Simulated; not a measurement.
# Zn2Te2Ca, r2SCAN: a self-consistent calculation at fixed positions

Program: an electronic-structure code (development build), plane waves with its own PAW datasets. The cell is a known structure type with other elements put in, at an estimated volume, with no exact symmetry. It was generated, and needn't be a real material.

## Input

Lengths are in Å, energies in eV and positions fractional. Keys for the starting density, mixing and convergence are left out.

```yaml
crystal:
  lattice:
    - [2.21648242, 3.90796886, -0.06504121]
    - [-2.43168226, 4.03221443, -0.17864636]
    - [0.19232347, -0.23818145, 7.55522165]
  atoms:
    - { symbol: Zn, position: [0.349806, 0.297185, 0.623076] }
    - { symbol: Zn, position: [0.623868, 0.66594, 0.352417] }
    - { symbol: Te, position: [0.322961, 0.348852, 0.262219] }
    - { symbol: Te, position: [0.675049, 0.67362, 0.727171] }
    - { symbol: Ca, position: [0.001322, 0.041615, 0.008581] }
kpoints:
  mp_grid: { grid: [5, 5, 3], shift: [0.0, 0.0, 0.5] }
magnetization:
  spin_polarized: false
scf:
  occupations: { method: fermi_dirac }
  lower_state_search: "off"
hamiltonian:
  pseudopotentials: { kind: paw }
  xc: r2scan
basis:
  ecutwfc: 500
```

## Result

- Free energy: -22464.6904 eV per cell, -4492.9381 eV per atom (its zero depends on the PAW datasets)
- Energy extrapolated to zero smearing: -22464.6455 eV per cell
- Valence electrons: 66
- k-points at the start of the run: 38
- Spin: not polarised

Electrons near each atom are the smooth valence density's integral over a sphere (radii in Å: Zn 1.40, Te 1.40, Ca 1.40). The spheres may overlap, only waves up to 11 Å⁻¹ are summed, and the values aren't ionic charges.

| Atom | Electrons |
|---|---|
| Zn 1 | 11.13 |
| Zn 2 | 11.20 |
| Te 3 | 14.23 |
| Te 4 | 14.15 |
| Ca 5 | 8.33 |

Long-wave Fourier components of the smooth valence density, as its integral over the cell times exp(-iG·r), in electrons:

| h k l | d, Å | Re | Im |
|---|---|---|---|
| 0 0 1 | 7.538 | -9.18 | -1.72 |
| 0 1 0 | 4.096 | -13.3 | -1.81 |
| 1 1 0 | 3.960 | -13.8 | -2.67 |
| 1 0 0 | 3.916 | -16.0 | -1.14 |
| 0 0 2 | 3.769 | -17.8 | -2.56 |
| 0 1 -1 | 3.715 | 18.3 | -3.72 |
| 1 1 -1 | 3.596 | 6.86 | 2.44 |
| 0 1 1 | 3.494 | 6.13 | 2.00 |
| 1 0 1 | 3.490 | 6.35 | 1.79 |
| 1 0 -1 | 3.461 | 23.3 | -0.27 |
| 1 1 1 | 3.422 | 17.8 | -4.47 |
| 0 1 -2 | 2.880 | 27.0 | -2.22 |
| 1 1 -2 | 2.816 | 3.87 | -3.08 |
| 1 0 2 | 2.730 | 5.55 | -2.31 |

This state isn't known to be the ground state.
